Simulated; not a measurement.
# P2Rb3SrBe, a composed functional: a self-consistent calculation at fixed positions

Program: an electronic-structure code (development build), plane waves with its own PAW datasets. The cell is a crystal's, with a point defect. It was generated, and needn't be a real material.

## Input

Lengths are in Å, energies in eV and positions fractional. Keys for the starting density, mixing and convergence are left out.

```yaml
crystal:
  lattice:
    - [5.749341, 0.072757, -0.039103]
    - [-2.811661, 4.936879, -0.042207]
    - [-0.100628, -3.422411, 8.687402]
  atoms:
    - { symbol: P, position: [0.037687, 0.124962, 0.227532] }
    - { symbol: P, position: [0.912743, 0.826127, 0.746023] }
    - { symbol: Rb, position: [0.349308, 0.755788, 0.115296] }
    - { symbol: Rb, position: [0.584567, 0.219265, 0.858948] }
    - { symbol: Sr, position: [0.226752, 0.483917, 0.611511] }
    - { symbol: Rb, position: [0.841587, 0.631486, 0.405926] }
    - { symbol: Be, position: [0.04356, 0.970745, 0.018811] }
kpoints:
  mp_grid: { grid: [4, 4, 2], shift: [0.0, 0.0, 0.0] }
magnetization:
  spin_polarized: false
scf:
  occupations: { method: fermi_dirac, width: 0.0416 }
  lower_state_search: "off"
hamiltonian:
  pseudopotentials: { kind: paw }
  xc: { exchange: { rpw86: 0.66, b88: 0.34 }, correlation: pbe }
total_charge: -1
basis:
  ecutwfc: 420
```

## Result

- Free energy: -15081.1707 eV per cell, -2154.4530 eV per atom (its zero depends on the PAW datasets)
- Energy extrapolated to zero smearing: -15081.1595 eV per cell
- Valence electrons: 50
- k-points at the start of the run: 20
- Spin: not polarised

Electrons near each atom are the smooth valence density's integral over a sphere (radii in Å: P 1.39, Rb 1.40, Sr 1.40, Be 1.31). The spheres may overlap, only waves up to 11 Å⁻¹ are summed, and the values aren't ionic charges.

| Atom | Electrons |
|---|---|
| P 1 | 4.56 |
| P 2 | 4.35 |
| Rb 3 | 7.51 |
| Rb 4 | 7.51 |
| Sr 5 | 8.02 |
| Rb 6 | 7.52 |
| Be 7 | 2.07 |

Long-wave Fourier components of the smooth valence density, as its integral over the cell times exp(-iG·r), in electrons:

| h k l | d, Å | Re | Im |
|---|---|---|---|
| 0 0 1 | 8.644 | -0.19 | 1.97 |
| 1 0 0 | 4.917 | 3.08 | -2.79 |
| 0 1 -1 | 4.904 | 4.93 | -0.49 |
| 1 -1 0 | 4.835 | -1.01 | -1.00 |
| 1 0 -1 | 4.728 | -6.68 | 2.04 |
| 0 1 0 | 4.604 | -4.02 | 4.82 |
| 1 -1 1 | 4.604 | -4.14 | -1.73 |
| 0 0 2 | 4.322 | -2.47 | -2.38 |
| 0 1 -2 | 3.992 | -11.0 | 0.44 |
| 1 0 1 | 3.929 | -8.09 | -4.38 |
| 1 -1 -1 | 3.919 | -6.73 | 0.23 |
| 1 0 -2 | 3.655 | 14.0 | -0.71 |
| 1 -1 2 | 3.572 | 13.6 | 1.26 |
| 0 1 1 | 3.546 | 14.2 | -3.90 |

This state isn't known to be the ground state.
